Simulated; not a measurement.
# S8SnMo6, r2SCAN: a self-consistent calculation at fixed positions

Program: an electronic-structure code (development build), plane waves with its own PAW datasets. The cell is strained, with displaced atoms. It was generated, and needn't be a real material.

## Input

Lengths are in Å, energies in eV and positions fractional. Keys for the starting density, mixing and convergence are left out.

```yaml
crystal:
  lattice:
    - [6.735924, 0.033639, -0.02641]
    - [0.068912, 6.680157, -0.009664]
    - [0.00904, 0.025448, 6.726623]
  atoms:
    - { symbol: S, position: [0.370212, 0.126169, 0.749395] }
    - { symbol: S, position: [0.755817, 0.380295, 0.122039] }
    - { symbol: S, position: [0.126576, 0.754658, 0.393893] }
    - { symbol: S, position: [0.627545, 0.86892, 0.248887] }
    - { symbol: S, position: [0.250011, 0.629765, 0.866698] }
    - { symbol: S, position: [0.873949, 0.255976, 0.620959] }
    - { symbol: S, position: [0.246182, 0.237444, 0.244422] }
    - { symbol: S, position: [0.766037, 0.749659, 0.7608] }
    - { symbol: Sn, position: [0.994038, 0.998358, 0.008597] }
    - { symbol: Mo, position: [0.235663, 0.400523, 0.567134] }
    - { symbol: Mo, position: [0.541917, 0.218002, 0.428355] }
    - { symbol: Mo, position: [0.415688, 0.560795, 0.22793] }
    - { symbol: Mo, position: [0.776162, 0.568863, 0.430398] }
    - { symbol: Mo, position: [0.449928, 0.772203, 0.587105] }
    - { symbol: Mo, position: [0.582693, 0.441163, 0.76168] }
kpoints:
  mp_grid: { grid: [3, 3, 3], shift: [0.5, 0.5, 0.0] }
magnetization:
  spin_polarized: false
scf:
  occupations: { method: fermi_dirac }
  lower_state_search: "off"
hamiltonian:
  pseudopotentials: { kind: paw }
  xc: r2scan
basis:
  ecutwfc: 500
```

## Result

- Free energy: -43100.6983 eV per cell, -2873.3799 eV per atom (its zero depends on the PAW datasets)
- Energy extrapolated to zero smearing: -43100.5626 eV per cell
- Valence electrons: 146
- k-points at the start of the run: 14
- Spin: not polarised

Electrons near each atom are the smooth valence density's integral over a sphere (radii in Å: S 1.32, Sn 1.40, Mo 1.40). The spheres may overlap, only waves up to 11 Å⁻¹ are summed, and the values aren't ionic charges.

| Atom | Electrons |
|---|---|
| S 1 | 5.48 |
| S 2 | 5.36 |
| S 3 | 5.34 |
| S 4 | 5.38 |
| S 5 | 5.38 |
| S 6 | 5.42 |
| S 7 | 5.54 |
| S 8 | 5.47 |
| Sn 9 | 11.88 |
| Mo 10 | 12.82 |
| Mo 11 | 12.79 |
| Mo 12 | 12.62 |
| Mo 13 | 12.70 |
| Mo 14 | 12.71 |
| Mo 15 | 12.79 |

Long-wave Fourier components of the smooth valence density, as the integral over the cell of the density times exp(-iG·r), in electrons:

| h k l | d, Å | Re | Im |
|---|---|---|---|
| 1 0 0 | 6.735 | -28.4 | -0.45 |
| 0 0 1 | 6.727 | -29.1 | 0.91 |
| 0 1 0 | 6.680 | -27.3 | -1.28 |
| 1 1 0 | 4.779 | 16.5 | -0.85 |
| 1 0 -1 | 4.766 | 19.2 | 2.49 |
| 1 0 1 | 4.753 | 21.0 | -0.26 |
| 0 1 1 | 4.745 | 19.2 | 1.57 |
| 0 1 -1 | 4.734 | 17.1 | 3.11 |
| 1 -1 0 | 4.707 | 19.7 | -1.60 |
| 1 1 -1 | 3.896 | 14.7 | -0.03 |
| 1 1 1 | 3.896 | 23.5 | 0.49 |
| 1 -1 -1 | 3.863 | 11.8 | 2.36 |
| 1 -1 1 | 3.850 | 11.7 | 1.85 |
| 2 0 0 | 3.368 | 2.45 | 3.44 |

This state isn't known to be the ground state.
